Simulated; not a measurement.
# B4Ir4Eu2, PBE: a self-consistent calculation at fixed positions

Program: an electronic-structure code (development build), plane waves with its own PAW datasets. The cell is strained, with displaced atoms. It was generated, and needn't be a real material.

## Input

Lengths are in Å, energies in eV and positions fractional. Keys for the starting density, mixing and convergence are left out.

```yaml
crystal:
  lattice:
    - [0.141978, 4.678065, 3.040513]
    - [-0.050082, -4.674429, 3.034864]
    - [5.262279, 0.107872, -2.956153]
  atoms:
    - { symbol: B, position: [0.6427, 0.774069, 0.273307] }
    - { symbol: B, position: [0.05158, 0.420611, 0.183327] }
    - { symbol: B, position: [0.273594, 0.207998, 0.766579] }
    - { symbol: B, position: [0.957915, 0.543827, 0.754544] }
    - { symbol: Ir, position: [0.804831, 0.480294, 0.015912] }
    - { symbol: Ir, position: [0.963671, 0.753711, 0.474294] }
    - { symbol: Ir, position: [0.257084, 0.464594, 0.014405] }
    - { symbol: Ir, position: [0.013371, 0.257415, 0.45326] }
    - { symbol: Eu, position: [0.350223, 0.140641, 0.253998] }
    - { symbol: Eu, position: [0.635531, 0.879691, 0.747019] }
kpoints:
  mp_grid: { grid: [4, 4, 4], shift: [0.5, 0.0, 0.0] }
magnetization:
  spin_polarized: false
scf:
  occupations: { method: fermi_dirac }
  lower_state_search: "off"
hamiltonian:
  pseudopotentials: { kind: paw }
  xc: pbe
basis:
  ecutwfc: 420
```

## Result

- Free energy: -65884.9779 eV per cell, -6588.4978 eV per atom (its zero depends on the PAW datasets)
- Energy extrapolated to zero smearing: -65884.1401 eV per cell
- Valence electrons: 114
- k-points at the start of the run: 32
- Spin: not polarised

Electrons near each atom are the smooth valence density's integral over a sphere (radii in Å: B 1.15, Ir 1.40, Eu 1.40). The spheres may overlap, only waves up to 11 Å⁻¹ are summed, and the values aren't ionic charges.

| Atom | Electrons |
|---|---|
| B 1 | 3.19 |
| B 2 | 4.83 |
| B 3 | 3.35 |
| B 4 | 2.94 |
| Ir 5 | 16.76 |
| Ir 6 | 16.37 |
| Ir 7 | 17.17 |
| Ir 8 | 16.24 |
| Eu 9 | 14.89 |
| Eu 10 | 14.78 |

Long-wave Fourier components of the smooth valence density, as its integral over the cell times exp(-iG·r), in electrons:

| h k l | d, Å | Re | Im |
|---|---|---|---|
| 0 0 1 | 5.303 | 0.93 | -8.92 |
| 1 0 0 | 4.680 | 16.9 | -0.16 |
| 1 -1 0 | 4.673 | 5.25 | 3.03 |
| 0 1 0 | 4.596 | -12.1 | -6.19 |
| 0 1 -1 | 4.585 | -8.74 | -9.65 |
| 1 0 -1 | 4.508 | -2.93 | 2.69 |
| 1 -1 1 | 3.580 | -22.3 | -1.56 |
| 1 -1 -1 | 3.437 | 9.75 | 3.77 |
| 1 1 -1 | 3.037 | 2.81 | -1.03 |
| 1 0 1 | 2.972 | -28.2 | -7.06 |
| 0 1 1 | 2.908 | -33.1 | -1.41 |
| 0 1 -2 | 2.900 | -31.6 | -5.70 |
| 1 0 -2 | 2.841 | 29.4 | -4.80 |
| 2 -1 0 | 2.716 | 2.00 | -11.5 |

This state isn't known to be the ground state.
